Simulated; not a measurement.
# O4Cl2Cu2, PBE0: a self-consistent calculation at fixed positions

Program: an electronic-structure code (development build), plane waves with its own PAW datasets. The cell is a known structure type with other elements put in, at an estimated volume. It was generated, and needn't be a real material.

## Input

Lengths are in Å, energies in eV and positions fractional. Keys for the starting density, mixing and convergence are left out.

```yaml
crystal:
  lattice:
    - [3.43529532, 0.0, 0.0]
    - [1.71764766, -3.54673415, 0.0]
    - [0.0, 0.0, -10.79291686]
  atoms:
    - { symbol: O, position: [0.3826, 0.2348, 0.6185] }
    - { symbol: O, position: [0.6174, 0.7652, 0.1185] }
    - { symbol: O, position: [0.6174, 0.7652, 0.3815] }
    - { symbol: O, position: [0.3826, 0.2348, 0.8815] }
    - { symbol: Cl, position: [0.3889, 0.2222, 0.75] }
    - { symbol: Cl, position: [0.6111, 0.7778, 0.25] }
    - { symbol: Cu, position: [0.0, 0.0, 0.0] }
    - { symbol: Cu, position: [0.0, 0.0, 0.5] }
kpoints:
  mp_grid: { grid: [4, 4, 1], shift: [0, 0, 0] }
magnetization:
  spin_polarized: false
scf:
  occupations: { method: fermi_dirac }
hamiltonian:
  pseudopotentials: { kind: paw }
  xc: pbe0
basis:
  ecutwfc: 420
```

## Result

The hybrid ran on the mesh above. Its free energy and density were then corrected to a 6×5×2 mesh, by adding the change that a PBE run showed between the two meshes.

- Free energy: -17658.2185 eV per cell, -2207.2773 eV per atom (its zero depends on the PAW datasets)
- Valence electrons: 76
- k-points at the start of the run: 7
- Spin: not polarised

Electrons near each atom are the smooth valence density's integral over a sphere (radii in Å: O 0.95, Cl 1.28, Cu 1.40). The spheres may overlap, only waves up to 11 Å⁻¹ are summed, and the values aren't ionic charges.

| Atom | Electrons |
|---|---|
| O 1 | 5.97 |
| O 2 | 5.97 |
| O 3 | 5.97 |
| O 4 | 5.97 |
| Cl 5 | 8.85 |
| Cl 6 | 8.85 |
| Cu 7 | 18.00 |
| Cu 8 | 18.00 |

Long-wave Fourier components of the smooth valence density, as its integral over the cell times exp(-iG·r), in electrons:

| h k l | d, Å | Re | Im |
|---|---|---|---|
| 0 0 2 | 5.396 | 25.3 | 0.00 |
| 0 1 0 | 3.547 | 34.4 | 0.00 |
| 0 1 1 | 3.369 | 20.3 | 0.00 |
| 0 1 -1 | 3.369 | -20.3 | 0.00 |
| 1 0 0 | 3.092 | 11.0 | 0.00 |
| 1 1 0 | 3.092 | 11.0 | 0.00 |
| 1 0 1 | 2.972 | 12.1 | 0.00 |
| 1 0 -1 | 2.972 | -12.1 | 0.00 |
| 1 1 1 | 2.972 | -12.1 | 0.00 |
| 1 1 -1 | 2.972 | 12.1 | 0.00 |
| 0 1 2 | 2.964 | 27.9 | 0.00 |
| 0 1 -2 | 2.964 | 27.9 | 0.00 |
| 0 0 4 | 2.698 | 17.8 | 0.00 |
| 1 0 2 | 2.683 | 31.0 | 0.00 |

This state isn't known to be the ground state.
